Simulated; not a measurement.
# Cu2Sc2, a composed functional: a self-consistent calculation at fixed positions

Program: an electronic-structure code (development build), plane waves with its own PAW datasets. The cell is a known structure type with other elements put in, then strained and with its atoms displaced. It was generated, and needn't be a real material.

## Input

Lengths are in Å, energies in eV and positions fractional. Keys for the starting density, mixing and convergence are left out.

```yaml
crystal:
  lattice:
    - [4.170194, -0.102538, -0.129997]
    - [-0.102538, 4.517678, -0.074942]
    - [-0.10609, -0.06116, 3.417699]
  atoms:
    - { symbol: Cu, position: [0.016088, 0.509279, 0.527914] }
    - { symbol: Cu, position: [0.495698, 0.019932, 0.499512] }
    - { symbol: Sc, position: [0.975303, 0.026411, 0.01142] }
    - { symbol: Sc, position: [0.479627, 0.472414, 0.057271] }
kpoints:
  mp_grid: { grid: [4, 4, 5], shift: [0.0, 0.0, 0.5] }
magnetization:
  spin_polarized: false
scf:
  occupations: { method: fermi_dirac }
  lower_state_search: "off"
hamiltonian:
  pseudopotentials: { kind: paw }
  xc: { exchange: { b88: 0.37, pbe: 0.63 }, correlation: pbe }
basis:
  ecutwfc: 420
```

## Result

- Free energy: -17532.7605 eV per cell, -4383.1901 eV per atom (its zero depends on the PAW datasets)
- Energy extrapolated to zero smearing: -17532.7133 eV per cell
- Valence electrons: 60
- k-points at the start of the run: 42
- Spin: not polarised

Electrons near each atom are the smooth valence density's integral over a sphere (radii in Å: Cu 1.40, Sc 1.40). The spheres may overlap, only waves up to 11 Å⁻¹ are summed, and the values aren't ionic charges.

| Atom | Electrons |
|---|---|
| Cu 1 | 18.68 |
| Cu 2 | 18.70 |
| Sc 3 | 9.70 |
| Sc 4 | 9.77 |

Long-wave Fourier components of the smooth valence density, as its integral over the cell times exp(-iG·r), in electrons:

| h k l | d, Å | Re | Im |
|---|---|---|---|
| 0 1 0 | 4.511 | -0.10 | -3.95 |
| 1 0 0 | 4.160 | -0.11 | -1.89 |
| 0 0 1 | 3.411 | -17.0 | -0.36 |
| 1 -1 0 | 3.136 | -16.8 | 0.17 |
| 1 1 0 | 2.987 | -16.6 | 5.56 |
| 0 1 -1 | 2.770 | 0.81 | -0.08 |
| 1 0 -1 | 2.724 | 0.56 | -2.13 |
| 0 1 1 | 2.674 | -0.33 | -1.76 |
| 1 0 1 | 2.559 | 0.63 | 5.76 |
| 1 -1 -1 | 2.335 | 34.2 | 6.94 |
| 1 1 -1 | 2.329 | 33.9 | 2.22 |
| 1 -1 1 | 2.283 | 33.5 | -1.48 |
| 0 2 0 | 2.256 | 33.2 | -4.44 |
| 1 1 1 | 2.173 | 32.4 | -5.74 |

This state isn't known to be the ground state.
